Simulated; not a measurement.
# GdBi2O4I, r2SCAN +U: a self-consistent calculation at fixed positions

Program: an electronic-structure code (development build), plane waves with its own PAW datasets. The cell matches entry 1526543 of the Crystallography Open Database, at 0.985 times its volume per atom.

## Input

Lengths are in Å, energies in eV and positions fractional. Keys for the starting density, mixing and convergence are left out.

```yaml
crystal:
  lattice:
    - [3.906404, 0.0, 0.0]
    - [0.0, 3.906404, 0.0]
    - [0.0, 0.0, 9.530922]
  atoms:
    - { symbol: Gd, position: [0.0, 0.0, 0.0], spin: 7.0 }
    - { symbol: Bi, position: [0.5, 0.5, 0.7396], spin: 0.0 }
    - { symbol: Bi, position: [0.5, 0.5, 0.2604], spin: 0.0 }
    - { symbol: O, position: [0.5, 0.0, 0.856], spin: 0.0 }
    - { symbol: O, position: [0.0, 0.5, 0.856], spin: 0.0 }
    - { symbol: O, position: [0.5, 0.0, 0.144], spin: 0.0 }
    - { symbol: O, position: [0.0, 0.5, 0.144], spin: 0.0 }
    - { symbol: I, position: [0.0, 0.0, 0.5], spin: 0.0 }
kpoints:
  mp_grid: { grid: [5, 5, 2], shift: [0.5, 0.5, 0.0] }
magnetization:
  spin_polarized: true
scf:
  occupations: { method: fermi_dirac, width: 0.015 }
hamiltonian:
  pseudopotentials: { kind: paw }
  xc: r2scan
  hubbard:
    projectors: all-electron-ortho-atomic
    sites: [{ species: Gd, l: f, u_eff: 4.82 }]
    double_counting: amf
basis:
  ecutwfc: 500
```

## Result

- Free energy: -43980.2013 eV per cell, -5497.5252 eV per atom (its zero depends on the PAW datasets)
- Energy extrapolated to zero smearing: -43980.2013 eV per cell
- Valence electrons: 89
- k-points at the start of the run: 26 (the crystal's symmetry wasn't imposed)
- Spin: collinear
- Total spin moment of the cell: about 1.0 μB

Electrons near each atom are the smooth valence density's integral over a sphere (radii in Å: Gd 1.40, Bi 1.40, O 0.95, I 1.40). The spheres may overlap, only waves up to 11 Å⁻¹ are summed, and the values aren't ionic charges. The spin moments are the program's own, from other spheres that don't overlap.

| Atom | Electrons | Spin moment, μB |
|---|---|---|
| Gd 1 | 15.74 | 0.97 |
| Bi 2 | 12.69 | 0.00 |
| Bi 3 | 12.69 | 0.00 |
| O 4 | 5.73 | 0.01 |
| O 5 | 5.73 | 0.01 |
| O 6 | 5.73 | 0.01 |
| O 7 | 5.73 | 0.01 |
| I 8 | 15.15 | 0.00 |

Eigenvalues of the Hubbard occupation matrices (spin up; spin down):

- Gd 1 4f: 0.01 0.01 0.01 1.00 1.00 1.00 1.00; 0.01 0.01 0.01 0.03 1.00 1.00 1.00

Long-wave Fourier components of the smooth valence density, as its integral over the cell times exp(-iG·r), in electrons:

| h k l | d, Å | Re | Im |
|---|---|---|---|
| 0 0 1 | 9.531 | 13.4 | 0.00 |
| 0 0 2 | 4.766 | 0.35 | 0.00 |
| 0 1 0 | 3.906 | 5.32 | 0.00 |
| 1 0 0 | 3.906 | 5.32 | 0.00 |
| 0 1 1 | 3.615 | 1.65 | 0.00 |
| 0 1 -1 | 3.615 | 1.65 | 0.00 |
| 1 0 1 | 3.615 | 1.65 | 0.00 |
| 1 0 -1 | 3.615 | 1.65 | 0.00 |
| 0 0 3 | 3.177 | -13.6 | 0.00 |
| 0 1 2 | 3.021 | 36.3 | 0.00 |
| 0 1 -2 | 3.021 | 36.3 | 0.00 |
| 1 0 2 | 3.021 | 36.3 | 0.00 |
| 1 0 -2 | 3.021 | 36.3 | 0.00 |
| 1 1 0 | 2.762 | 16.1 | 0.00 |

This state isn't known to be the ground state.
